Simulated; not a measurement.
# SiCo2Mn, r2SCAN +U with spin-orbit coupling: a self-consistent calculation at fixed positions

Program: an electronic-structure code (development build), plane waves with its own PAW datasets. The cell is strained, with displaced atoms. It was generated, and needn't be a real material.

## Input

Lengths are in Å, energies in eV and positions fractional. Keys for the starting density, mixing and convergence are left out.

```yaml
crystal:
  lattice:
    - [-0.100042, 2.925245, 2.792619]
    - [2.906485, -0.045462, 2.73804]
    - [2.927506, 2.891687, -0.066484]
  atoms:
    - { symbol: Si, position: [0.537762, 0.470253, 0.47277] }
    - { symbol: Co, position: [0.248812, 0.2932, 0.217289], spin: 3, spin_axis: [-0.02473, 0.72309, 0.69031] }
    - { symbol: Co, position: [0.755183, 0.745438, 0.741962], spin: 3, spin_axis: [-0.02473, 0.72309, 0.69031] }
    - { symbol: Mn, position: [0.981614, 0.977361, 0.021552], spin: 4.5, spin_axis: [-0.02473, 0.72309, 0.69031] }
kpoints:
  mp_grid: { grid: [5, 5, 5], shift: [0.5, 0.0, 0.5] }
magnetization:
  noncollinear: true
  spin_orbit: true
scf:
  occupations: { method: fermi_dirac, width: 0.0142 }
hamiltonian:
  pseudopotentials: { kind: paw_fr }
  xc: r2scan
  hubbard:
    projectors: all-electron-ortho-atomic
    sites:
      - { species: Co, l: d, u_eff: 2.23 }
      - { species: Mn, l: d, u_eff: 6.23 }
basis:
  ecutwfc: 500
```

## Result

- Free energy: -14798.0437 eV per cell, -3699.5109 eV per atom (its zero depends on the PAW datasets)
- Energy extrapolated to zero smearing: -14798.0434 eV per cell
- Valence electrons: 53
- k-points at the start of the run: 125
- Spin: spinor wavefunctions
- Total spin moment of the cell: about (-0.2, 5.2, 4.9) μB

Electrons near each atom are the smooth valence density's integral over a sphere (radii in Å: Si 1.40, Co 1.39, Mn 1.40). The spheres may overlap, only waves up to 11 Å⁻¹ are summed, and the values aren't ionic charges. The spin moments are the program's own, under a smooth weight round each atom that overlaps its neighbours', so an atom can show some of a neighbour's spin and they needn't add up to the total.

| Atom | Electrons | Spin moment (x, y, z), μB |
|---|---|---|
| Si 1 | 3.68 | 0.00, -0.05, -0.05 |
| Co 2 | 16.99 | -0.04, 1.03, 0.99 |
| Co 3 | 16.95 | -0.04, 1.15, 1.10 |
| Mn 4 | 14.59 | -0.10, 2.91, 2.78 |

Eigenvalues of the Hubbard occupation matrices (spin and orbital together):

- Co 2 3d: 0.29 0.35 0.85 0.89 0.90 0.91 0.92 0.93 0.97 0.98
- Co 3 3d: 0.08 0.51 0.77 0.89 0.90 0.92 0.93 0.96 0.97 0.98
- Mn 4 3d: 0.06 0.07 0.10 0.11 0.13 0.98 0.98 0.99 0.99 0.99

Long-wave Fourier components of the smooth valence density, as the integral over the cell of the density times exp(-iG·r), in electrons:

| h k l | d, Å | Re | Im |
|---|---|---|---|
| 1 0 0 | 3.415 | 10.1 | 1.65 |
| 0 0 1 | 3.366 | 11.6 | -1.53 |
| 0 1 0 | 3.329 | 5.51 | 1.77 |
| 1 1 1 | 3.263 | 10.8 | 1.19 |
| 0 1 1 | 2.964 | -13.8 | 0.31 |
| 1 0 1 | 2.930 | -13.6 | -3.17 |
| 1 1 0 | 2.797 | -13.5 | 5.77 |
| 1 -1 0 | 2.113 | 27.7 | 1.91 |
| 1 0 -1 | 2.078 | 27.2 | -0.86 |
| 1 1 2 | 2.056 | 27.1 | 2.28 |
| 0 1 -1 | 2.028 | 25.6 | -2.58 |
| 2 1 1 | 2.018 | 26.7 | 1.42 |
| 1 2 1 | 1.993 | 25.7 | -0.43 |
| 1 -1 -1 | 1.810 | 5.25 | 0.72 |

This state isn't known to be the ground state.
